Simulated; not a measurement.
# LaTe, PBE: a self-consistent calculation at fixed positions

Program: an electronic-structure code (development build), plane waves with its own PAW datasets. The cell is a known structure type with other elements put in, then strained and with its atoms displaced. It was generated, and needn't be a real material.

## Input

Lengths are in Å, energies in eV and positions fractional. Keys for the starting density, mixing and convergence are left out.

```yaml
crystal:
  lattice:
    - [-0.005077, 3.279611, 3.235392]
    - [3.258936, 0.008495, 3.22182]
    - [3.244506, 3.251609, 0.022925]
  atoms:
    - { symbol: La, position: [0.023336, 0.986535, 0.028381] }
    - { symbol: Te, position: [0.432985, 0.484256, 0.435009] }
kpoints:
  mp_grid: { grid: [5, 5, 5], shift: [0.5, 0.5, 0.0] }
magnetization:
  spin_polarized: false
scf:
  occupations: { method: fermi_dirac, width: 0.0322 }
  lower_state_search: "off"
hamiltonian:
  pseudopotentials: { kind: paw }
  xc: pbe
basis:
  ecutwfc: 420
```

## Result

- Free energy: -13231.8029 eV per cell, -6615.9015 eV per atom (its zero depends on the PAW datasets)
- Energy extrapolated to zero smearing: -13231.7978 eV per cell
- Valence electrons: 27
- k-points at the start of the run: 63
- Spin: not polarised

Electrons near each atom are the smooth valence density's integral over a sphere (radii in Å: La 1.40, Te 1.40). The spheres may overlap, only waves up to 11 Å⁻¹ are summed, and the values aren't ionic charges.

| Atom | Electrons |
|---|---|
| La 1 | 8.35 |
| Te 2 | 14.37 |

Long-wave Fourier components of the smooth valence density, as its integral over the cell times exp(-iG·r), in electrons:

| h k l | d, Å | Re | Im |
|---|---|---|---|
| 1 0 0 | 3.764 | -4.75 | -5.44 |
| 1 1 1 | 3.756 | -1.29 | -10.3 |
| 0 1 0 | 3.743 | -5.65 | -0.65 |
| 0 0 1 | 3.721 | -4.84 | -5.43 |
| 1 0 1 | 3.261 | 11.1 | 5.97 |
| 0 1 1 | 3.254 | 13.4 | 4.46 |
| 1 1 0 | 3.217 | 13.1 | 4.67 |
| 1 -1 0 | 2.311 | 8.95 | 1.75 |
| 2 1 1 | 2.303 | 3.66 | 6.11 |
| 1 1 2 | 2.297 | 3.70 | 6.02 |
| 1 2 1 | 2.291 | 5.92 | 5.76 |
| 1 0 -1 | 2.284 | 9.32 | 0.16 |
| 0 1 -1 | 2.277 | 8.75 | -1.58 |
| 2 0 1 | 1.973 | -0.57 | -6.10 |

This state isn't known to be the ground state.
